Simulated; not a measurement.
# Cu3S8P2, a composed functional: a self-consistent calculation at fixed positions

Program: an electronic-structure code (development build), plane waves with its own PAW datasets. The cell is a known structure type with other elements put in, at an estimated volume. It was generated, and needn't be a real material.

## Input

Lengths are in Å, energies in eV and positions fractional. Keys for the starting density, mixing and convergence are left out.

```yaml
crystal:
  lattice:
    - [6.84723685, 0.0, 0.0]
    - [-3.42361893, 5.92988232, 0.0]
    - [0.0, 0.0, 7.25089948]
  atoms:
    - { symbol: Cu, position: [0.5, 0.0, 0.0] }
    - { symbol: Cu, position: [0.0, 0.5, 0.0] }
    - { symbol: Cu, position: [0.5, 0.5, 0.0] }
    - { symbol: S, position: [0.174, 0.826, 0.177] }
    - { symbol: S, position: [0.174, 0.348, 0.177] }
    - { symbol: S, position: [0.652, 0.826, 0.177] }
    - { symbol: S, position: [0.826, 0.174, 0.823] }
    - { symbol: S, position: [0.348, 0.174, 0.823] }
    - { symbol: S, position: [0.826, 0.652, 0.823] }
    - { symbol: P, position: [0.3333, 0.6667, 0.3] }
    - { symbol: P, position: [0.6667, 0.3333, 0.7] }
    - { symbol: S, position: [0.3333, 0.6667, 0.58] }
    - { symbol: S, position: [0.6667, 0.3333, 0.42] }
kpoints:
  mp_grid: { grid: [3, 3, 3], shift: [0.0, 0.0, 0.5] }
magnetization:
  spin_polarized: false
scf:
  occupations: { method: fermi_dirac }
  lower_state_search: "off"
hamiltonian:
  pseudopotentials: { kind: paw }
  xc:
    exchange: { pbe: { weight: 1.0, kappa: 1.125, mu: 0.1297 } }
    correlation: lyp
basis:
  ecutwfc: 420
```

## Result

- Free energy: -28329.2278 eV per cell, -2179.1714 eV per atom (its zero depends on the PAW datasets)
- Energy extrapolated to zero smearing: -28329.0917 eV per cell
- Valence electrons: 115
- k-points at the start of the run: 10
- Spin: not polarised

Electrons near each atom are the smooth valence density's integral over a sphere (radii in Å: Cu 1.40, S 1.32, P 1.39). The spheres may overlap, only waves up to 11 Å⁻¹ are summed, and the values aren't ionic charges.

| Atom | Electrons |
|---|---|
| Cu 1 | 18.65 |
| Cu 2 | 18.65 |
| Cu 3 | 18.65 |
| S 4 | 5.43 |
| S 5 | 5.43 |
| S 6 | 5.43 |
| S 7 | 5.43 |
| S 8 | 5.43 |
| S 9 | 5.43 |
| P 10 | 5.45 |
| P 11 | 5.45 |
| S 12 | 5.33 |
| S 13 | 5.33 |

Long-wave Fourier components of the smooth valence density, as its integral over the cell times exp(-iG·r), in electrons:

| h k l | d, Å | Re | Im |
|---|---|---|---|
| 0 0 1 | 7.251 | 55.7 | 0.00 |
| 0 1 0 | 5.930 | -22.8 | 0.00 |
| 1 0 0 | 5.930 | -22.8 | 0.00 |
| 1 -1 0 | 5.930 | -22.8 | 0.00 |
| 0 1 1 | 4.590 | -2.16 | 0.00 |
| 0 1 -1 | 4.590 | -19.6 | 0.00 |
| 1 0 1 | 4.590 | -19.6 | 0.00 |
| 1 0 -1 | 4.590 | -2.16 | 0.00 |
| 1 -1 1 | 4.590 | -2.16 | 0.00 |
| 1 -1 -1 | 4.590 | -19.6 | 0.00 |
| 0 0 2 | 3.625 | 34.8 | 0.00 |
| 1 1 0 | 3.424 | -11.1 | 0.00 |
| 1 -2 0 | 3.424 | -11.1 | 0.00 |
| 2 -1 0 | 3.424 | -11.1 | 0.00 |

This state isn't known to be the ground state.
